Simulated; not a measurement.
# Te6Rb2Hf2Ag2, PBE: a self-consistent calculation at fixed positions

Program: an electronic-structure code (development build), plane waves with its own PAW datasets. The cell is strained, with displaced atoms. It was generated, and needn't be a real material.

## Input

Lengths are in Å, energies in eV and positions fractional. Keys for the starting density, mixing and convergence are left out.

```yaml
crystal:
  lattice:
    - [9.037896, -0.096963, 0.092427]
    - [-0.045444, 4.266769, -0.03135]
    - [-3.894576, -0.032306, 10.057267]
  atoms:
    - { symbol: Te, position: [0.121071, 0.7637, 0.874485] }
    - { symbol: Te, position: [0.925955, 0.276693, 0.133075] }
    - { symbol: Rb, position: [0.752742, 0.242583, 0.700763] }
    - { symbol: Rb, position: [0.26029, 0.757848, 0.293559] }
    - { symbol: Te, position: [0.468516, 0.22835, 0.125791] }
    - { symbol: Te, position: [0.524917, 0.763184, 0.864199] }
    - { symbol: Hf, position: [0.707224, 0.746859, 0.165551] }
    - { symbol: Hf, position: [0.290501, 0.230605, 0.832832] }
    - { symbol: Te, position: [0.740932, 0.724047, 0.435932] }
    - { symbol: Te, position: [0.26786, 0.242905, 0.560431] }
    - { symbol: Ag, position: [0.061377, 0.760568, 0.596422] }
    - { symbol: Ag, position: [0.91028, 0.264047, 0.399928] }
kpoints:
  mp_grid: { grid: [2, 4, 2], shift: [0.5, 0.5, 0.5] }
magnetization:
  spin_polarized: false
scf:
  occupations: { method: fermi_dirac }
  lower_state_search: "off"
hamiltonian:
  pseudopotentials: { kind: paw }
  xc: pbe
basis:
  ecutwfc: 420
```

## Result

- Free energy: -95046.8050 eV per cell, -7920.5671 eV per atom (its zero depends on the PAW datasets)
- Energy extrapolated to zero smearing: -95046.8016 eV per cell
- Valence electrons: 204
- k-points at the start of the run: 8
- Spin: not polarised

Electrons near each atom are the smooth valence density's integral over a sphere (radii in Å: Te 1.40, Rb 1.40, Hf 1.40, Ag 1.40). The spheres may overlap, only waves up to 11 Å⁻¹ are summed, and the values aren't ionic charges.

| Atom | Electrons |
|---|---|
| Te 1 | 14.28 |
| Te 2 | 14.14 |
| Rb 3 | 7.46 |
| Rb 4 | 7.47 |
| Te 5 | 14.21 |
| Te 6 | 14.20 |
| Hf 7 | 23.73 |
| Hf 8 | 23.91 |
| Te 9 | 14.25 |
| Te 10 | 14.15 |
| Ag 11 | 18.04 |
| Ag 12 | 18.09 |

Long-wave Fourier components of the smooth valence density, as its integral over the cell times exp(-iG·r), in electrons:

| h k l | d, Å | Re | Im |
|---|---|---|---|
| 0 0 1 | 10.096 | 3.95 | -0.46 |
| 1 0 0 | 8.459 | 11.0 | -1.38 |
| 1 0 -1 | 8.020 | -87.4 | -3.63 |
| 1 0 1 | 5.588 | 20.3 | -6.67 |
| 1 0 -2 | 5.217 | -7.49 | 2.76 |
| 0 0 2 | 5.048 | -6.82 | 0.03 |
| 2 0 -1 | 4.507 | -3.37 | -3.68 |
| 0 1 0 | 4.266 | 2.60 | 0.20 |
| 2 0 0 | 4.230 | -23.2 | 3.48 |
| 2 0 -2 | 4.010 | 22.3 | 10.7 |
| 0 1 -1 | 3.950 | 0.18 | -6.05 |
| 0 1 1 | 3.909 | 6.79 | 6.86 |
| 1 -1 0 | 3.848 | 23.6 | -6.98 |
| 1 0 2 | 3.788 | 32.4 | -2.22 |

This state isn't known to be the ground state.
